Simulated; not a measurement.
# Nb3Rh, r2SCAN: a self-consistent calculation at fixed positions

Program: an electronic-structure code (development build), plane waves with its own PAW datasets. The cell is a known structure type with other elements put in, at an estimated volume. It was generated, and needn't be a real material.

## Input

Lengths are in Å, energies in eV and positions fractional. Keys for the starting density, mixing and convergence are left out.

```yaml
crystal:
  lattice:
    - [3.84652282, 0.0, 0.0]
    - [0.0, 3.84652282, 0.0]
    - [0.0, 0.0, 3.80698574]
  atoms:
    - { symbol: Nb, position: [0.0, 0.5, 0.5] }
    - { symbol: Nb, position: [0.5, 0.0, 0.5] }
    - { symbol: Nb, position: [0.5, 0.5, 0.0] }
    - { symbol: Rh, position: [0.0, 0.0, 0.0] }
kpoints:
  mp_grid: { grid: [5, 5, 5], shift: [0.5, 0.5, 0.0] }
magnetization:
  spin_polarized: false
scf:
  occupations: { method: fermi_dirac }
  lower_state_search: "off"
hamiltonian:
  pseudopotentials: { kind: paw }
  xc: r2scan
basis:
  ecutwfc: 500
```

## Result

- Free energy: -20104.6629 eV per cell, -5026.1657 eV per atom (its zero depends on the PAW datasets)
- Energy extrapolated to zero smearing: -20104.6073 eV per cell
- Valence electrons: 56
- k-points at the start of the run: 18
- Spin: not polarised

Electrons near each atom are the smooth valence density's integral over a sphere (radii in Å: Nb 1.40, Rh 1.40). The spheres may overlap, only waves up to 11 Å⁻¹ are summed, and the values aren't ionic charges.

| Atom | Electrons |
|---|---|
| Nb 1 | 12.01 |
| Nb 2 | 12.01 |
| Nb 3 | 12.01 |
| Rh 4 | 16.93 |

Long-wave Fourier components of the smooth valence density, as the integral over the cell of the density times exp(-iG·r), in electrons:

| h k l | d, Å | Re | Im |
|---|---|---|---|
| 0 1 0 | 3.846 | 4.08 | 0.00 |
| 1 0 0 | 3.846 | 4.08 | 0.00 |
| 0 0 1 | 3.807 | 4.10 | 0.00 |
| 1 1 0 | 2.720 | 3.75 | 0.00 |
| 1 -1 0 | 2.720 | 3.75 | 0.00 |
| 0 1 1 | 2.706 | 3.76 | 0.00 |
| 0 1 -1 | 2.706 | 3.76 | 0.00 |
| 1 0 1 | 2.706 | 3.76 | 0.00 |
| 1 0 -1 | 2.706 | 3.76 | 0.00 |
| 1 1 1 | 2.213 | 21.1 | 0.00 |
| 1 1 -1 | 2.213 | 21.1 | 0.00 |
| 1 -1 1 | 2.213 | 21.1 | 0.00 |
| 1 -1 -1 | 2.213 | 21.1 | 0.00 |
| 0 2 0 | 1.923 | 16.4 | 0.00 |

This state isn't known to be the ground state.
